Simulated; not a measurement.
# Si4Ho2, PBE: a self-consistent calculation at fixed positions

Program: an electronic-structure code (development build), plane waves with its own PAW datasets. The cell is strained, with displaced atoms. It was generated, and needn't be a real material.

## Input

Lengths are in Å, energies in eV and positions fractional. Keys for the starting density, mixing and convergence are left out.

```yaml
crystal:
  lattice:
    - [5.656967, 3.230725, 0.155876]
    - [-1.922618, 3.294745, -0.032928]
    - [0.101601, 0.017738, 4.238994]
  atoms:
    - { symbol: Si, position: [0.225796, 0.558039, 0.497365] }
    - { symbol: Si, position: [0.666814, 0.007739, 0.47874] }
    - { symbol: Si, position: [0.316192, 0.008967, 0.46429] }
    - { symbol: Si, position: [0.883244, 0.478993, 0.440155] }
    - { symbol: Ho, position: [0.011462, 0.997094, 0.988551] }
    - { symbol: Ho, position: [0.5002, 0.450584, 0.96261] }
kpoints:
  mp_grid: { grid: [3, 5, 4], shift: [0.5, 0.5, 0.0] }
magnetization:
  spin_polarized: false
scf:
  occupations: { method: fermi_dirac }
  lower_state_search: "off"
hamiltonian:
  pseudopotentials: { kind: paw }
  xc: pbe
basis:
  ecutwfc: 420
```

## Result

- Free energy: -25177.5035 eV per cell, -4196.2506 eV per atom (its zero depends on the PAW datasets)
- Energy extrapolated to zero smearing: -25176.9025 eV per cell
- Valence electrons: 58
- k-points at the start of the run: 31
- Spin: not polarised

Electrons near each atom are the smooth valence density's integral over a sphere (radii in Å: Si 1.40, Ho 1.40). The spheres may overlap, only waves up to 11 Å⁻¹ are summed, and the values aren't ionic charges.

| Atom | Electrons |
|---|---|
| Si 1 | 4.37 |
| Si 2 | 3.67 |
| Si 3 | 4.36 |
| Si 4 | 3.70 |
| Ho 5 | 19.11 |
| Ho 6 | 19.11 |

Long-wave Fourier components of the smooth valence density, as its integral over the cell times exp(-iG·r), in electrons:

| h k l | d, Å | Re | Im |
|---|---|---|---|
| 1 0 0 | 6.509 | -0.07 | -2.49 |
| 0 0 1 | 4.235 | 24.0 | 3.41 |
| 0 1 0 | 3.814 | 0.90 | -4.26 |
| 1 0 1 | 3.628 | 0.76 | -3.01 |
| 1 0 -1 | 3.476 | 0.14 | 2.30 |
| 1 -1 0 | 3.303 | 24.9 | -5.46 |
| 1 1 0 | 3.278 | 26.3 | 3.94 |
| 2 0 0 | 3.255 | 25.6 | -1.26 |
| 0 1 -1 | 2.858 | -0.04 | -1.89 |
| 0 1 1 | 2.811 | 1.66 | -5.72 |
| 1 -1 1 | 2.654 | 26.2 | -1.02 |
| 2 0 1 | 2.641 | 26.2 | 1.72 |
| 1 1 1 | 2.604 | 23.1 | 6.62 |
| 1 1 -1 | 2.581 | 25.0 | -1.02 |

This state isn't known to be the ground state.
